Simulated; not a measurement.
# Ga4Na, a composed functional: a self-consistent calculation at fixed positions

Program: an electronic-structure code (development build), plane waves with its own PAW datasets. The cell matches entry 2106081 of the Crystallography Open Database, at 1.041 times its volume per atom.

## Input

Lengths are in Å, energies in eV and positions fractional. Keys for the starting density, mixing and convergence are left out.

```yaml
crystal:
  lattice:
    - [-2.14008631, 2.14008631, 5.6707473]
    - [2.14008631, -2.14008631, 5.6707473]
    - [2.14008631, 2.14008631, -5.6707473]
  atoms:
    - { symbol: Ga, position: [0.381, 0.381, 0.0] }
    - { symbol: Ga, position: [0.619, 0.619, 0.0] }
    - { symbol: Na, position: [0.0, 0.0, 0.0] }
    - { symbol: Ga, position: [0.75, 0.25, 0.5] }
    - { symbol: Ga, position: [0.25, 0.75, 0.5] }
kpoints:
  mp_grid: { grid: [5, 5, 6], shift: [0.5, 0.5, 0.0] }
magnetization:
  spin_polarized: false
scf:
  occupations: { method: methfessel_paxton, width: 0.2105 }
  lower_state_search: "off"
hamiltonian:
  pseudopotentials: { kind: paw }
  xc: { exchange: rpbe, correlation: lda }
basis:
  ecutwfc: 420
```

## Result

- Free energy: -16793.6521 eV per cell, -3358.7304 eV per atom (its zero depends on the PAW datasets)
- Energy extrapolated to zero smearing: -16793.6535 eV per cell
- Valence electrons: 61
- k-points at the start of the run: 48
- Spin: not polarised

Electrons near each atom are the smooth valence density's integral over a sphere (radii in Å: Ga 1.40, Na 1.40). The spheres may overlap, only waves up to 11 Å⁻¹ are summed, and the values aren't ionic charges.

| Atom | Electrons |
|---|---|
| Ga 1 | 12.13 |
| Ga 2 | 12.13 |
| Na 3 | 8.19 |
| Ga 4 | 12.11 |
| Ga 5 | 12.11 |

Long-wave Fourier components of the smooth valence density, as its integral over the cell times exp(-iG·r), in electrons:

| h k l | d, Å | Re | Im |
|---|---|---|---|
| 1 1 -1 | 5.671 | -13.3 | 0.00 |
| 1 0 -1 | 4.005 | -8.01 | 0.00 |
| 0 1 0 | 4.005 | -8.01 | 0.00 |
| 0 1 -1 | 4.005 | -8.01 | 0.00 |
| 1 0 0 | 4.005 | -8.01 | 0.00 |
| 1 -1 0 | 3.026 | 6.60 | 0.00 |
| 0 0 1 | 3.026 | 6.58 | 0.00 |
| 2 2 -2 | 2.835 | 6.62 | 0.00 |
| 1 2 -2 | 2.833 | 17.5 | 0.00 |
| 2 1 -2 | 2.833 | 17.5 | 0.00 |
| 2 1 -1 | 2.833 | 17.5 | 0.00 |
| 1 2 -1 | 2.833 | 17.5 | 0.00 |
| 1 1 -2 | 2.670 | 24.6 | 0.00 |
| 2 0 -1 | 2.670 | 24.6 | 0.00 |

This state isn't known to be the ground state.
